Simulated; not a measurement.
# Pt4In4Eu4, PBE: a self-consistent calculation at fixed positions

Program: an electronic-structure code (development build), plane waves with its own PAW datasets. The cell is a crystal's, with a point defect. It was generated, and needn't be a real material.

## Input

Lengths are in Å, energies in eV and positions fractional. Keys for the starting density, mixing and convergence are left out.

```yaml
crystal:
  lattice:
    - [7.634744, -0.061833, 0.058767]
    - [-0.036931, 4.476053, 0.052808]
    - [0.067062, 0.100895, 8.479237]
  atoms:
    - { symbol: Pt, position: [0.17341, 0.2451, 0.074113] }
    - { symbol: Pt, position: [0.333774, 0.707047, 0.548464] }
    - { symbol: Pt, position: [0.648155, 0.216778, 0.444151] }
    - { symbol: In, position: [0.842825, 0.776183, 0.931888] }
    - { symbol: In, position: [0.230083, 0.262935, 0.406366] }
    - { symbol: In, position: [0.211745, 0.774013, 0.861733] }
    - { symbol: In, position: [0.775743, 0.27231, 0.123288] }
    - { symbol: Pt, position: [0.726887, 0.760226, 0.617622] }
    - { symbol: Eu, position: [0.057561, 0.3074, 0.688022], spin: 7.0 }
    - { symbol: Eu, position: [0.474556, 0.750243, 0.188876], spin: 7.0 }
    - { symbol: Eu, position: [0.539387, 0.269209, 0.797891], spin: 7.0 }
    - { symbol: Eu, position: [0.986123, 0.718078, 0.304883], spin: 7.0 }
kpoints:
  mp_grid: { grid: [3, 4, 2], shift: [0.0, 0.5, 0.0] }
magnetization:
  spin_polarized: true
scf:
  occupations: { method: fermi_dirac, width: 0.0134 }
hamiltonian:
  pseudopotentials: { kind: paw }
  xc: pbe
basis:
  ecutwfc: 420
```

## Result

- Free energy: -107554.7946 eV per cell, -8962.8995 eV per atom (its zero depends on the PAW datasets)
- Energy extrapolated to zero smearing: -107554.7914 eV per cell
- Valence electrons: 192
- k-points at the start of the run: 12
- Spin: collinear
- Total spin moment of the cell: about 28.3 μB

Electrons near each atom are the smooth valence density's integral over a sphere (radii in Å: Pt 1.40, In 1.40, Eu 1.40). The spheres may overlap, only waves up to 11 Å⁻¹ are summed, and the values aren't ionic charges. The spin moments are the program's own, from other spheres that don't overlap.

| Atom | Electrons | Spin moment, μB |
|---|---|---|
| Pt 1 | 16.85 | -0.01 |
| Pt 2 | 16.98 | -0.01 |
| Pt 3 | 16.83 | -0.02 |
| In 4 | 11.60 | -0.01 |
| In 5 | 11.78 | 0.03 |
| In 6 | 11.63 | 0.04 |
| In 7 | 11.64 | 0.03 |
| Pt 8 | 16.91 | -0.05 |
| Eu 9 | 14.93 | 6.63 |
| Eu 10 | 14.77 | 6.76 |
| Eu 11 | 14.80 | 6.68 |
| Eu 12 | 14.84 | 6.68 |

Long-wave Fourier components of the smooth valence density, as its integral over the cell times exp(-iG·r), in electrons:

| h k l | d, Å | Re | Im |
|---|---|---|---|
| 0 0 1 | 8.477 | -12.8 | 2.31 |
| 1 0 0 | 7.633 | -0.67 | -3.75 |
| 1 0 1 | 5.718 | 10.6 | -5.35 |
| 1 0 -1 | 5.628 | 14.6 | -0.22 |
| 0 1 0 | 4.475 | -7.16 | 0.28 |
| 0 0 2 | 4.238 | 2.73 | -10.4 |
| 0 1 1 | 3.997 | 2.27 | -6.98 |
| 0 1 -1 | 3.919 | 6.77 | -3.61 |
| 1 -1 0 | 3.889 | -1.39 | 7.30 |
| 1 1 0 | 3.833 | -6.16 | 4.81 |
| 2 0 0 | 3.817 | -18.0 | -18.5 |
| 1 0 2 | 3.731 | 0.40 | -0.26 |
| 1 0 -2 | 3.681 | -7.52 | -5.19 |
| 1 -1 -1 | 3.551 | 6.87 | -11.6 |

This state isn't known to be the ground state.
